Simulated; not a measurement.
# N2Bi2Ca6, PBE: a self-consistent calculation at fixed positions

Program: an electronic-structure code (development build), plane waves with its own PAW datasets. The cell is strained, with displaced atoms. It was generated, and needn't be a real material.

## Input

Lengths are in Å, energies in eV and positions fractional. Keys for the starting density, mixing and convergence are left out.

```yaml
crystal:
  lattice:
    - [4.818695, -0.213647, -4.75756]
    - [-0.133889, 5.014096, 0.079758]
    - [4.709548, -0.054132, 4.648413]
  atoms:
    - { symbol: "N", position: [0.993199, 0.480394, 0.487048] }
    - { symbol: "N", position: [0.507253, 0.506599, 0.027598] }
    - { symbol: Bi, position: [0.984095, 0.016581, 0.977043] }
    - { symbol: Bi, position: [0.483382, 0.00577, 0.489149] }
    - { symbol: Ca, position: [0.225239, 0.467194, 0.760842] }
    - { symbol: Ca, position: [0.760399, 0.496276, 0.27294] }
    - { symbol: Ca, position: [0.991739, 0.004912, 0.491184] }
    - { symbol: Ca, position: [0.509994, 0.957639, 0.992378] }
    - { symbol: Ca, position: [0.267255, 0.459361, 0.259415] }
    - { symbol: Ca, position: [0.739872, 0.467179, 0.754695] }
kpoints:
  mp_grid: { grid: [3, 4, 3], shift: [0.0, 0.0, 0.0] }
magnetization:
  spin_polarized: false
scf:
  occupations: { method: fermi_dirac }
  lower_state_search: "off"
hamiltonian:
  pseudopotentials: { kind: paw }
  xc: pbe
basis:
  ecutwfc: 420
```

## Result

- Free energy: -36471.3081 eV per cell, -3647.1308 eV per atom (its zero depends on the PAW datasets)
- Energy extrapolated to zero smearing: -36471.3057 eV per cell
- Valence electrons: 100
- k-points at the start of the run: 19
- Spin: not polarised

Electrons near each atom are the smooth valence density's integral over a sphere (radii in Å: N 1.02, Bi 1.40, Ca 1.40). The spheres may overlap, only waves up to 11 Å⁻¹ are summed, and the values aren't ionic charges.

| Atom | Electrons |
|---|---|
| N 1 | 4.81 |
| N 2 | 4.78 |
| Bi 3 | 13.06 |
| Bi 4 | 13.05 |
| Ca 5 | 8.56 |
| Ca 6 | 8.73 |
| Ca 7 | 8.56 |
| Ca 8 | 8.59 |
| Ca 9 | 8.68 |
| Ca 10 | 8.60 |

Long-wave Fourier components of the smooth valence density, as its integral over the cell times exp(-iG·r), in electrons:

| h k l | d, Å | Re | Im |
|---|---|---|---|
| 1 0 0 | 6.761 | 0.41 | 1.49 |
| 0 0 1 | 6.616 | -1.04 | -0.25 |
| 0 1 0 | 5.006 | -0.98 | -5.59 |
| 1 0 1 | 4.758 | -1.82 | 4.61 |
| 1 0 -1 | 4.700 | -1.22 | -1.57 |
| 1 -1 0 | 4.147 | 1.49 | 3.49 |
| 0 1 -1 | 4.022 | -0.55 | 0.18 |
| 0 1 1 | 3.963 | 1.33 | 3.90 |
| 1 1 0 | 3.910 | -1.68 | -3.34 |
| 1 -1 1 | 3.546 | 13.3 | 3.85 |
| 1 -1 -1 | 3.483 | 14.6 | 6.47 |
| 2 0 0 | 3.381 | 13.5 | 2.95 |
| 1 1 -1 | 3.373 | 13.2 | -1.30 |
| 1 1 1 | 3.359 | 13.4 | 1.76 |

This state isn't known to be the ground state.
